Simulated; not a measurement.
# Eu2Bi4Mg4, PBE +U: a self-consistent calculation at fixed positions

Program: an electronic-structure code (development build), plane waves with its own PAW datasets. The cell matches entry 4326719 of the Crystallography Open Database, at 0.975 times its volume per atom.

## Input

Lengths are in Å, energies in eV and positions fractional. Keys for the starting density, mixing and convergence are left out.

```yaml
crystal:
  lattice:
    - [2.36550498, 4.09717796, 0.0]
    - [7.09651493, -4.09717796, 0.0]
    - [0.0, 0.0, 7.76983811]
  atoms:
    - { symbol: Eu, position: [0.0, 0.0, 0.0] }
    - { symbol: Eu, position: [0.5, 0.5, 0.0] }
    - { symbol: Bi, position: [0.0, 0.6667, 0.24992] }
    - { symbol: Bi, position: [0.5, 0.1667, 0.24992] }
    - { symbol: Bi, position: [0.0, 0.3333, 0.75008] }
    - { symbol: Bi, position: [0.5, 0.8333, 0.75008] }
    - { symbol: Mg, position: [0.0, 0.6667, 0.6276] }
    - { symbol: Mg, position: [0.5, 0.1667, 0.6276] }
    - { symbol: Mg, position: [0.0, 0.3333, 0.3724] }
    - { symbol: Mg, position: [0.5, 0.8333, 0.3724] }
kpoints:
  mp_grid: { grid: [4, 3, 3], shift: [0.0, 0.5, 0.0] }
magnetization:
  spin_polarized: true
scf:
  occupations: { method: fermi_dirac }
hamiltonian:
  pseudopotentials: { kind: paw }
  xc: pbe
  hubbard:
    projectors: all-electron-ortho-atomic
    sites: [{ species: Eu, l: f, u_eff: 2.67 }]
basis:
  ecutwfc: 420
```

## Result

- Free energy: -74819.7474 eV per cell, -7481.9747 eV per atom (its zero depends on the PAW datasets)
- Energy extrapolated to zero smearing: -74819.7388 eV per cell
- Valence electrons: 134
- k-points at the start of the run: 15
- Spin: collinear
- Total spin moment of the cell: about 14.0 μB

Electrons near each atom are the smooth valence density's integral over a sphere (radii in Å: Eu 1.40, Bi 1.40, Mg 1.40). The spheres may overlap, only waves up to 11 Å⁻¹ are summed, and the values aren't ionic charges. The spin moments are the program's own, from other spheres that don't overlap.

| Atom | Electrons | Spin moment, μB |
|---|---|---|
| Eu 1 | 14.83 | 6.93 |
| Eu 2 | 14.83 | 6.93 |
| Bi 3 | 13.07 | -0.02 |
| Bi 4 | 13.07 | -0.02 |
| Bi 5 | 13.07 | -0.02 |
| Bi 6 | 13.07 | -0.02 |
| Mg 7 | 8.89 | -0.01 |
| Mg 8 | 8.89 | -0.01 |
| Mg 9 | 8.89 | -0.01 |
| Mg 10 | 8.89 | -0.01 |

Long-wave Fourier components of the smooth valence density, as its integral over the cell times exp(-iG·r), in electrons:

| h k l | d, Å | Re | Im |
|---|---|---|---|
| 0 0 1 | 7.770 | 4.77 | 0.00 |
| 1 1 0 | 4.097 | -12.6 | 0.00 |
| 1 -1 0 | 4.097 | -12.6 | 0.00 |
| 0 2 0 | 4.097 | -12.6 | 0.00 |
| 0 0 2 | 3.885 | -17.8 | 0.00 |
| 1 1 1 | 3.624 | 47.2 | 0.00 |
| 1 1 -1 | 3.624 | 19.1 | 0.00 |
| 1 -1 1 | 3.624 | 19.1 | 0.00 |
| 1 -1 -1 | 3.624 | 47.2 | 0.00 |
| 0 2 1 | 3.624 | 19.1 | 0.00 |
| 0 2 -1 | 3.624 | 47.2 | 0.00 |
| 1 1 2 | 2.819 | 57.4 | 0.00 |
| 1 1 -2 | 2.819 | 9.89 | 0.00 |
| 1 -1 2 | 2.819 | 9.89 | 0.00 |

This state isn't known to be the ground state.
